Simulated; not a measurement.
# RbO2Yb, HSE06: a self-consistent calculation at fixed positions

Program: an electronic-structure code (development build), plane waves with its own PAW datasets. The cell matches entry 1528052 of the Crystallography Open Database, at 1.014 times its volume per atom.

## Input

Lengths are in Å, energies in eV and positions fractional. Keys for the starting density, mixing and convergence are left out.

```yaml
crystal:
  lattice:
    - [1.712764, 2.966587, 0.0]
    - [-1.712764, 2.966587, 0.0]
    - [0.0, -1.977725, 6.442533]
  atoms:
    - { symbol: Rb, position: [0.0, 0.0, 0.0] }
    - { symbol: O, position: [0.223, 0.223, 0.669] }
    - { symbol: O, position: [0.777, 0.777, 0.331] }
    - { symbol: Yb, position: [0.5, 0.5, 0.5] }
kpoints:
  mp_grid: { grid: [4, 4, 2], shift: [0, 0, 0] }
magnetization:
  spin_polarized: false
scf:
  occupations: { method: gaussian, width: 0.2097 }
hamiltonian:
  pseudopotentials: { kind: paw }
  xc: hse06
basis:
  ecutwfc: 420
```

## Result

The hybrid ran on the mesh above. Its free energy and density were then corrected to a 6×6×3 mesh, by adding the change that a PBE run showed between the two meshes.

- Free energy: -18201.3796 eV per cell, -4550.3449 eV per atom (its zero depends on the PAW datasets)
- Valence electrons: 45
- k-points at the start of the run: 14
- Spin: not polarised

Electrons near each atom are the smooth valence density's integral over a sphere (radii in Å: Rb 1.40, O 0.95, Yb 1.40). The spheres may overlap, only waves up to 11 Å⁻¹ are summed, and the values aren't ionic charges.

| Atom | Electrons |
|---|---|
| Rb 1 | 7.52 |
| O 2 | 5.71 |
| O 3 | 5.71 |
| Yb 4 | 22.20 |

Long-wave Fourier components of the smooth valence density, as the integral over the cell of the density times exp(-iG·r), in electrons:

| h k l | d, Å | Re | Im |
|---|---|---|---|
| 0 0 1 | 6.442 | -20.0 | 0.00 |
| 0 0 2 | 3.221 | 16.4 | 0.00 |
| 1 1 -1 | 2.932 | -10.5 | 0.00 |
| 0 1 0 | 2.932 | -10.5 | 0.00 |
| 1 0 0 | 2.932 | -10.5 | 0.00 |
| 0 1 -1 | 2.836 | 11.3 | 0.00 |
| 1 0 -1 | 2.836 | 11.3 | 0.00 |
| 1 1 0 | 2.836 | 11.3 | 0.00 |
| 0 1 1 | 2.528 | 24.1 | 0.00 |
| 1 0 1 | 2.528 | 24.1 | 0.00 |
| 1 1 -2 | 2.528 | 24.1 | 0.00 |
| 0 1 -2 | 2.353 | -5.47 | 0.00 |
| 1 0 -2 | 2.353 | -5.47 | 0.00 |
| 1 1 1 | 2.353 | -5.47 | 0.00 |

A later search on this cell and these settings reached a state 14 meV per atom lower, so the state above isn't the ground state.
